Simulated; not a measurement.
# Bi6Cl2O8, r2SCAN: a self-consistent calculation at fixed positions

Program: an electronic-structure code (development build), plane waves with its own PAW datasets. The cell is strained, with displaced atoms. It was generated, and needn't be a real material.

## Input

Lengths are in Å, energies in eV and positions fractional. Keys for the starting density, mixing and convergence are left out.

```yaml
crystal:
  lattice:
    - [0.063669, 5.772431, -0.043691]
    - [5.797296, 0.064208, 0.036772]
    - [-2.675514, 2.928711, -9.397336]
  atoms:
    - { symbol: Bi, position: [0.663752, 0.249456, 0.030877] }
    - { symbol: Bi, position: [0.322119, 0.76, 0.989092] }
    - { symbol: Bi, position: [0.327839, 0.085688, 0.717248] }
    - { symbol: Bi, position: [0.038471, 0.403735, 0.280019] }
    - { symbol: Bi, position: [0.628019, 0.913704, 0.295627] }
    - { symbol: Bi, position: [0.952807, 0.574964, 0.710908] }
    - { symbol: Cl, position: [0.484643, 0.520298, 0.496839] }
    - { symbol: Cl, position: [0.978634, 0.024924, 0.516181] }
    - { symbol: O, position: [0.139499, 0.413158, 0.811653] }
    - { symbol: O, position: [0.920732, 0.09389, 0.203347] }
    - { symbol: O, position: [0.869684, 0.605709, 0.197833] }
    - { symbol: O, position: [0.069061, 0.884992, 0.815187] }
    - { symbol: O, position: [0.634213, 0.537895, 0.887979] }
    - { symbol: O, position: [0.499562, 0.971882, 0.128925] }
    - { symbol: O, position: [0.361771, 0.492756, 0.13329] }
    - { symbol: O, position: [0.484555, 0.015454, 0.868259] }
kpoints:
  mp_grid: { grid: [4, 3, 2], shift: [0.0, 0.5, 0.0] }
magnetization:
  spin_polarized: false
scf:
  occupations: { method: fermi_dirac, width: 0.0358 }
  lower_state_search: "off"
hamiltonian:
  pseudopotentials: { kind: paw }
  xc: r2scan
basis:
  ecutwfc: 500
```

## Result

- Free energy: -81181.4045 eV per cell, -5073.8378 eV per atom (its zero depends on the PAW datasets)
- Energy extrapolated to zero smearing: -81181.4045 eV per cell
- Valence electrons: 152
- k-points at the start of the run: 14
- Spin: not polarised

Electrons near each atom are the smooth valence density's integral over a sphere (radii in Å: Bi 1.40, Cl 1.28, O 0.95). The spheres may overlap, only waves up to 11 Å⁻¹ are summed, and the values aren't ionic charges.

| Atom | Electrons |
|---|---|
| Bi 1 | 12.72 |
| Bi 2 | 12.84 |
| Bi 3 | 12.92 |
| Bi 4 | 13.02 |
| Bi 5 | 12.79 |
| Bi 6 | 12.83 |
| Cl 7 | 6.19 |
| Cl 8 | 6.19 |
| O 9 | 5.77 |
| O 10 | 5.76 |
| O 11 | 5.77 |
| O 12 | 5.73 |
| O 13 | 5.72 |
| O 14 | 5.76 |
| O 15 | 5.73 |
| O 16 | 5.70 |

Long-wave Fourier components of the smooth valence density, as its integral over the cell times exp(-iG·r), in electrons:

| h k l | d, Å | Re | Im |
|---|---|---|---|
| 0 0 1 | 9.357 | 26.0 | -1.85 |
| 0 1 0 | 5.558 | 0.47 | 1.20 |
| 1 0 1 | 5.539 | 2.51 | 1.49 |
| 0 1 -1 | 5.515 | 3.09 | 1.39 |
| 1 0 0 | 5.491 | -3.24 | -2.15 |
| 0 0 2 | 4.679 | -24.0 | -1.63 |
| 0 1 1 | 4.276 | -3.23 | 1.77 |
| 1 0 2 | 4.269 | -28.8 | -0.35 |
| 0 1 -2 | 4.217 | 6.54 | 0.58 |
| 1 0 -1 | 4.204 | -36.7 | -4.66 |
| 1 1 0 | 4.135 | -15.1 | -3.96 |
| 1 -1 1 | 4.045 | 13.3 | -1.27 |
| 1 1 1 | 3.812 | 17.5 | -0.64 |
| 1 1 -1 | 3.753 | 7.86 | 1.60 |

This state isn't known to be the ground state.
